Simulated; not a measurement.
# Cl, PBE: a self-consistent calculation at fixed positions

Program: an electronic-structure code (development build), plane waves with its own PAW datasets. The system is an isolated atom, molecule or cluster in a periodic box.

## Input

Lengths are in Å, energies in eV and positions fractional. Keys for the starting density, mixing and convergence are left out.

```yaml
crystal:
  lattice:
    - [8.831684, 0.0, 0.0]
    - [0.0, 10.055744, 0.0]
    - [0.0, 0.0, 10.376053]
  atoms:
    - { symbol: Cl, position: [0.617307, 0.113819, 0.904464] }
kpoints:
  mp_grid: { grid: [1, 1, 1], shift: [0.0, 0.0, 0.0] }
magnetization:
  spin_polarized: false
scf:
  occupations: { method: fermi_dirac, width: 0.0257 }
  lower_state_search: "off"
hamiltonian:
  pseudopotentials: { kind: paw }
  xc: pbe
basis:
  ecutwfc: 420
```

## Result

- Free energy: -1077.7597 eV per cell, -1077.7597 eV per atom (its zero depends on the PAW datasets)
- Energy extrapolated to zero smearing: -1077.7250 eV per cell
- Valence electrons: 7
- k-points at the start of the run: 1
- Spin: not polarised

Electrons near each atom are the smooth valence density's integral over a sphere (radii in Å: Cl 1.28). The spheres may overlap, only waves up to 11 Å⁻¹ are summed, and the values aren't ionic charges.

| Atom | Electrons |
|---|---|
| Cl 1 | 5.82 |

Long-wave Fourier components of the smooth valence density, as its integral over the cell times exp(-iG·r), in electrons:

| h k l | d, Å | Re | Im |
|---|---|---|---|
| 0 0 1 | 10.376 | 5.42 | 3.71 |
| 0 1 0 | 10.056 | 4.94 | -4.29 |
| 1 0 0 | 8.832 | -4.75 | 4.31 |
| 0 1 1 | 7.221 | 6.11 | -0.70 |
| 0 1 -1 | 7.221 | 1.55 | -5.95 |
| 1 0 1 | 6.725 | -5.97 | 0.82 |
| 1 0 -1 | 6.725 | -1.39 | 5.86 |
| 1 1 0 | 6.636 | -0.71 | 5.96 |
| 1 -1 0 | 6.636 | -6.00 | 0.13 |
| 1 1 1 | 5.590 | -3.72 | 4.25 |
| 1 1 -1 | 5.590 | 2.61 | 5.00 |
| 1 -1 1 | 5.590 | -4.72 | -3.08 |
| 1 -1 -1 | 5.590 | -4.59 | 3.29 |
| 0 0 2 | 5.188 | 1.97 | 5.08 |

This state isn't known to be the ground state.
